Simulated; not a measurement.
# Tl2Si4Sn2, r2SCAN: a self-consistent calculation at fixed positions

Program: an electronic-structure code (development build), plane waves with its own PAW datasets. The cell is a known structure type with other elements put in, then strained and with its atoms displaced. It was generated, and needn't be a real material.

## Input

Lengths are in Å, energies in eV and positions fractional. Keys for the starting density, mixing and convergence are left out.

```yaml
crystal:
  lattice:
    - [-3.74132, 3.993124, 3.284564]
    - [3.747088, -3.871358, 3.147699]
    - [3.613433, 3.74347, -3.140894]
  atoms:
    - { symbol: Tl, position: [0.227157, 0.208592, 0.024138] }
    - { symbol: Tl, position: [0.711796, 0.738569, 0.025493] }
    - { symbol: Si, position: [0.705236, 0.182805, 0.850853] }
    - { symbol: Si, position: [0.201122, 0.315319, 0.483864] }
    - { symbol: Si, position: [0.337306, 0.841521, 0.181377] }
    - { symbol: Si, position: [0.803537, 0.657147, 0.479391] }
    - { symbol: Sn, position: [0.743152, 0.238117, 0.530477] }
    - { symbol: Sn, position: [0.339773, 0.776628, 0.525092] }
kpoints:
  mp_grid: { grid: [4, 4, 4], shift: [0.0, 0.5, 0.0] }
magnetization:
  spin_polarized: false
scf:
  occupations: { method: fermi_dirac }
  lower_state_search: "off"
hamiltonian:
  pseudopotentials: { kind: paw }
  xc: r2scan
basis:
  ecutwfc: 500
```

## Result

- Free energy: -37540.7080 eV per cell, -4692.5885 eV per atom (its zero depends on the PAW datasets)
- Energy extrapolated to zero smearing: -37540.6300 eV per cell
- Valence electrons: 70
- k-points at the start of the run: 32
- Spin: not polarised

Electrons near each atom are the smooth valence density's integral over a sphere (radii in Å: Tl 1.40, Si 1.40, Sn 1.40). The spheres may overlap, only waves up to 11 Å⁻¹ are summed, and the values aren't ionic charges.

| Atom | Electrons |
|---|---|
| Tl 1 | 11.29 |
| Tl 2 | 11.28 |
| Si 3 | 3.75 |
| Si 4 | 3.09 |
| Si 5 | 3.50 |
| Si 6 | 2.94 |
| Sn 7 | 12.81 |
| Sn 8 | 12.80 |

Long-wave Fourier components of the smooth valence density, as its integral over the cell times exp(-iG·r), in electrons:

| h k l | d, Å | Re | Im |
|---|---|---|---|
| 1 -1 0 | 5.422 | -3.30 | 5.30 |
| 0 0 1 | 5.241 | -4.58 | -0.10 |
| 1 0 0 | 5.036 | -7.89 | 1.78 |
| 0 1 -1 | 4.854 | -1.62 | 0.05 |
| 0 1 0 | 4.848 | 4.58 | -0.23 |
| 1 0 -1 | 4.835 | 7.23 | -0.81 |
| 1 -1 1 | 3.865 | 30.3 | -9.27 |
| 1 -1 -1 | 3.679 | 31.2 | 2.62 |
| 1 1 -1 | 3.214 | -23.4 | -5.62 |
| 2 -1 0 | 3.096 | 7.16 | -4.61 |
| 1 0 1 | 3.031 | 0.84 | -1.51 |
| 1 -2 1 | 3.013 | 5.28 | -0.92 |
| 2 -1 -1 | 2.999 | -13.3 | 1.92 |
| 1 -2 0 | 2.965 | 1.10 | -0.31 |

This state isn't known to be the ground state.
